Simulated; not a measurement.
# Ge4N4Ni2, PBEsol: a self-consistent calculation at fixed positions

Program: an electronic-structure code (development build), plane waves with its own PAW datasets. The cell is a known structure type with other elements put in, then strained and with its atoms displaced. It was generated, and needn't be a real material.

## Input

Lengths are in Å, energies in eV and positions fractional. Keys for the starting density, mixing and convergence are left out.

```yaml
crystal:
  lattice:
    - [4.715696, 2.905409, 0.007491]
    - [4.712909, -2.900884, 0.011389]
    - [-0.01035, 0.00347, -5.158565]
  atoms:
    - { symbol: Ge, position: [0.303382, 0.02481, 0.628867] }
    - { symbol: Ge, position: [0.676187, 0.986126, 0.127743] }
    - { symbol: Ge, position: [0.969907, 0.714444, 0.631563] }
    - { symbol: Ge, position: [0.053134, 0.317723, 0.128745] }
    - { symbol: "N", position: [0.338377, 0.054837, 0.269447] }
    - { symbol: "N", position: [0.678596, 0.921622, 0.813183] }
    - { symbol: "N", position: [0.921857, 0.670073, 0.297432] }
    - { symbol: "N", position: [0.993373, 0.365232, 0.799385] }
    - { symbol: Ni, position: [0.304889, 0.698054, 0.785655] }
    - { symbol: Ni, position: [0.704586, 0.28803, 0.323644] }
kpoints:
  mp_grid: { grid: [4, 4, 4], shift: [0.5, 0.5, 0.5] }
magnetization:
  spin_polarized: false
scf:
  occupations: { method: fermi_dirac }
  lower_state_search: "off"
hamiltonian:
  pseudopotentials: { kind: paw }
  xc: pbesol
basis:
  ecutwfc: 420
```

## Result

- Free energy: -30131.2228 eV per cell, -3013.1223 eV per atom (its zero depends on the PAW datasets)
- Energy extrapolated to zero smearing: -30131.2157 eV per cell
- Valence electrons: 112
- k-points at the start of the run: 32
- Spin: not polarised

Electrons near each atom are the smooth valence density's integral over a sphere (radii in Å: Ge 1.40, N 1.02, Ni 1.38). The spheres may overlap, only waves up to 11 Å⁻¹ are summed, and the values aren't ionic charges.

| Atom | Electrons |
|---|---|
| Ge 1 | 13.71 |
| Ge 2 | 14.74 |
| Ge 3 | 14.48 |
| Ge 4 | 14.37 |
| N 5 | 5.10 |
| N 6 | 5.22 |
| N 7 | 5.05 |
| N 8 | 4.91 |
| Ni 9 | 18.14 |
| Ni 10 | 17.80 |

Long-wave Fourier components of the smooth valence density, as its integral over the cell times exp(-iG·r), in electrons:

| h k l | d, Å | Re | Im |
|---|---|---|---|
| 0 0 1 | 5.159 | -2.20 | 1.10 |
| 1 0 0 | 4.946 | 7.82 | 0.61 |
| 0 1 0 | 4.942 | 10.1 | 0.77 |
| 1 1 0 | 4.714 | -5.43 | 1.22 |
| 0 1 -1 | 3.574 | 36.0 | -2.35 |
| 1 0 -1 | 3.572 | -31.8 | 0.72 |
| 1 0 1 | 3.568 | 30.8 | 2.85 |
| 0 1 1 | 3.563 | -36.1 | -4.69 |
| 1 1 -1 | 3.487 | -8.22 | -4.40 |
| 1 1 1 | 3.473 | -4.58 | 4.55 |
| 1 -1 0 | 2.903 | -31.9 | 0.20 |
| 2 1 0 | 2.765 | -39.1 | 0.12 |
| 1 2 0 | 2.763 | -34.9 | 2.09 |
| 0 0 2 | 2.579 | -31.4 | -13.5 |

This state isn't known to be the ground state.
